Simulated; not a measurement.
# FeO3La, a composed functional: a self-consistent calculation at fixed positions

Program: an electronic-structure code (development build), plane waves with its own PAW datasets. The cell is strained, with displaced atoms. It was generated, and needn't be a real material.

## Input

Lengths are in Å, energies in eV and positions fractional. Keys for the starting density, mixing and convergence are left out.

```yaml
crystal:
  lattice:
    - [3.935905, -0.062128, -0.014515]
    - [-0.062128, 3.882383, 0.033493]
    - [-0.014515, 0.033493, 3.894944]
  atoms:
    - { symbol: Fe, position: [0.494416, 0.481661, 0.451904] }
    - { symbol: O, position: [0.484969, 0.509185, 0.011672] }
    - { symbol: O, position: [0.97648, 0.538169, 0.478229] }
    - { symbol: O, position: [0.512553, 0.06303, 0.54003] }
    - { symbol: La, position: [0.953887, 0.983442, 0.990064] }
kpoints:
  mp_grid: { grid: [5, 5, 5], shift: [0.0, 0.5, 0.0] }
magnetization:
  spin_polarized: false
scf:
  occupations: { method: methfessel_paxton, width: 0.1552 }
  lower_state_search: "off"
hamiltonian:
  pseudopotentials: { kind: paw }
  xc: { exchange: r2scan, correlation: pbe }
basis:
  ecutwfc: 500
```

## Result

- Free energy: -12458.8179 eV per cell, -2491.7636 eV per atom (its zero depends on the PAW datasets)
- Energy extrapolated to zero smearing: -12458.8160 eV per cell
- Valence electrons: 45
- k-points at the start of the run: 63
- Spin: not polarised

Electrons near each atom are the smooth valence density's integral over a sphere (radii in Å: Fe 1.40, O 0.95, La 1.40). The spheres may overlap, only waves up to 11 Å⁻¹ are summed, and the values aren't ionic charges.

| Atom | Electrons |
|---|---|
| Fe 1 | 17.42 |
| O 2 | 5.80 |
| O 3 | 5.74 |
| O 4 | 5.83 |
| La 5 | 8.08 |

Long-wave Fourier components of the smooth valence density, as the integral over the cell of the density times exp(-iG·r), in electrons:

| h k l | d, Å | Re | Im |
|---|---|---|---|
| 1 0 0 | 3.934 | -12.4 | 1.91 |
| 0 0 1 | 3.894 | -11.5 | -3.24 |
| 0 1 0 | 3.881 | -12.4 | -1.32 |
| 1 -1 0 | 2.808 | 10.5 | -2.59 |
| 1 0 -1 | 2.777 | 9.48 | -2.12 |
| 0 1 1 | 2.773 | 9.84 | 7.72 |
| 1 0 1 | 2.758 | 9.02 | 2.07 |
| 0 1 -1 | 2.726 | 9.36 | -2.90 |
| 1 1 0 | 2.720 | 9.86 | 5.40 |
| 1 -1 -1 | 2.296 | 3.53 | 7.56 |
| 1 -1 1 | 2.259 | 3.06 | 0.74 |
| 1 1 1 | 2.237 | 3.17 | -5.53 |
| 1 1 -1 | 2.223 | 3.03 | 0.88 |
| 2 0 0 | 1.967 | 17.9 | 2.22 |

This state isn't known to be the ground state. Spin polarisation was switched off, and a magnetic state may lie much lower.
